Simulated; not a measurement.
# Gd8Ga8Co8, a composed functional: a self-consistent calculation at fixed positions

Program: an electronic-structure code (development build), plane waves with its own PAW datasets. The cell is disordered. It was generated, and needn't be a real material.

## Input

Lengths are in Å, energies in eV and positions fractional. Keys for the starting density, mixing and convergence are left out.

```yaml
crystal:
  lattice:
    - [7.371103, -0.282624, 0.904352]
    - [-0.856229, 8.702793, -1.295742]
    - [1.128795, -1.169891, 7.247734]
  atoms:
    - { symbol: Gd, position: [0.553554, 0.572515, 0.351063] }
    - { symbol: Gd, position: [0.779693, 0.228248, 0.214546] }
    - { symbol: Gd, position: [0.56739, 0.812336, 0.115046] }
    - { symbol: Gd, position: [0.236368, 0.052213, 0.289925] }
    - { symbol: Gd, position: [0.258715, 0.489162, 0.698602] }
    - { symbol: Gd, position: [0.931725, 0.219358, 0.668569] }
    - { symbol: Gd, position: [0.685291, 0.909328, 0.732001] }
    - { symbol: Gd, position: [0.948642, 0.754589, 0.320711] }
    - { symbol: Ga, position: [0.415321, 0.944887, 0.49882] }
    - { symbol: Ga, position: [0.237374, 0.17614, 0.896498] }
    - { symbol: Ga, position: [0.046905, 0.401124, 0.014909] }
    - { symbol: Ga, position: [0.735995, 0.009417, 0.41157] }
    - { symbol: Ga, position: [0.191049, 0.669073, 0.484288] }
    - { symbol: Ga, position: [0.583957, 0.487807, 0.946174] }
    - { symbol: Ga, position: [0.723508, 0.425681, 0.612496] }
    - { symbol: Ga, position: [0.316844, 0.331816, 0.195202] }
    - { symbol: Co, position: [0.939997, 0.926999, 0.063016] }
    - { symbol: Co, position: [0.235099, 0.76376, 0.002742] }
    - { symbol: Co, position: [0.217041, 0.87759, 0.765454] }
    - { symbol: Co, position: [0.283891, 0.571516, 0.142147] }
    - { symbol: Co, position: [0.511466, 0.206334, 0.648626] }
    - { symbol: Co, position: [0.589714, 0.221491, 0.941143] }
    - { symbol: Co, position: [0.941591, 0.696557, 0.788082] }
    - { symbol: Co, position: [0.033954, 0.413952, 0.421686] }
kpoints:
  mp_grid: { grid: [3, 2, 3], shift: [0.0, 0.0, 0.5] }
magnetization:
  spin_polarized: false
scf:
  occupations: { method: fermi_dirac }
  lower_state_search: "off"
hamiltonian:
  pseudopotentials: { kind: paw }
  xc:
    exchange: { pbe: { weight: 1.0, kappa: 0.742, mu: 0.1245 } }
    correlation: pbesol
basis:
  ecutwfc: 420
```

## Result

- Free energy: -144465.3743 eV per cell, -6019.3906 eV per atom (its zero depends on the PAW datasets)
- Energy extrapolated to zero smearing: -144462.1427 eV per cell
- Valence electrons: 384
- k-points at the start of the run: 10
- Spin: not polarised

Electrons near each atom are the smooth valence density's integral over a sphere (radii in Å: Gd 1.40, Ga 1.40, Co 1.39). The spheres may overlap, only waves up to 11 Å⁻¹ are summed, and the values aren't ionic charges.

| Atom | Electrons |
|---|---|
| Gd 1 | 16.10 |
| Gd 2 | 15.99 |
| Gd 3 | 16.17 |
| Gd 4 | 15.99 |
| Gd 5 | 16.00 |
| Gd 6 | 16.06 |
| Gd 7 | 15.98 |
| Gd 8 | 16.05 |
| Ga 9 | 12.52 |
| Ga 10 | 12.22 |
| Ga 11 | 12.30 |
| Ga 12 | 12.58 |
| Ga 13 | 12.56 |
| Ga 14 | 12.35 |
| Ga 15 | 12.35 |
| Ga 16 | 12.51 |
| Co 17 | 16.65 |
| Co 18 | 16.72 |
| Co 19 | 16.78 |
| Co 20 | 17.03 |
| Co 21 | 16.79 |
| Co 22 | 16.76 |
| Co 23 | 16.47 |
| Co 24 | 16.78 |

Long-wave Fourier components of the smooth valence density, as its integral over the cell times exp(-iG·r), in electrons:

| h k l | d, Å | Re | Im |
|---|---|---|---|
| 0 1 0 | 8.375 | -4.44 | 4.94 |
| 1 0 0 | 7.126 | 2.68 | -21.1 |
| 0 0 1 | 6.844 | 11.6 | -1.31 |
| 0 1 -1 | 6.244 | -9.66 | 1.21 |
| 1 0 1 | 5.672 | -10.5 | -17.1 |
| 1 -1 0 | 5.629 | -28.5 | 4.47 |
| 1 -1 1 | 5.506 | 54.4 | -26.3 |
| 1 1 0 | 5.246 | 18.1 | 37.3 |
| 0 1 1 | 4.685 | 13.8 | 15.4 |
| 1 0 -1 | 4.428 | 1.88 | -13.0 |
| 0 2 0 | 4.188 | -15.3 | 22.4 |
| 1 1 1 | 4.164 | 12.7 | 6.29 |
| 1 1 -1 | 4.163 | 31.5 | 17.6 |
| 0 2 -1 | 4.136 | -23.5 | 26.8 |

This state isn't known to be the ground state.
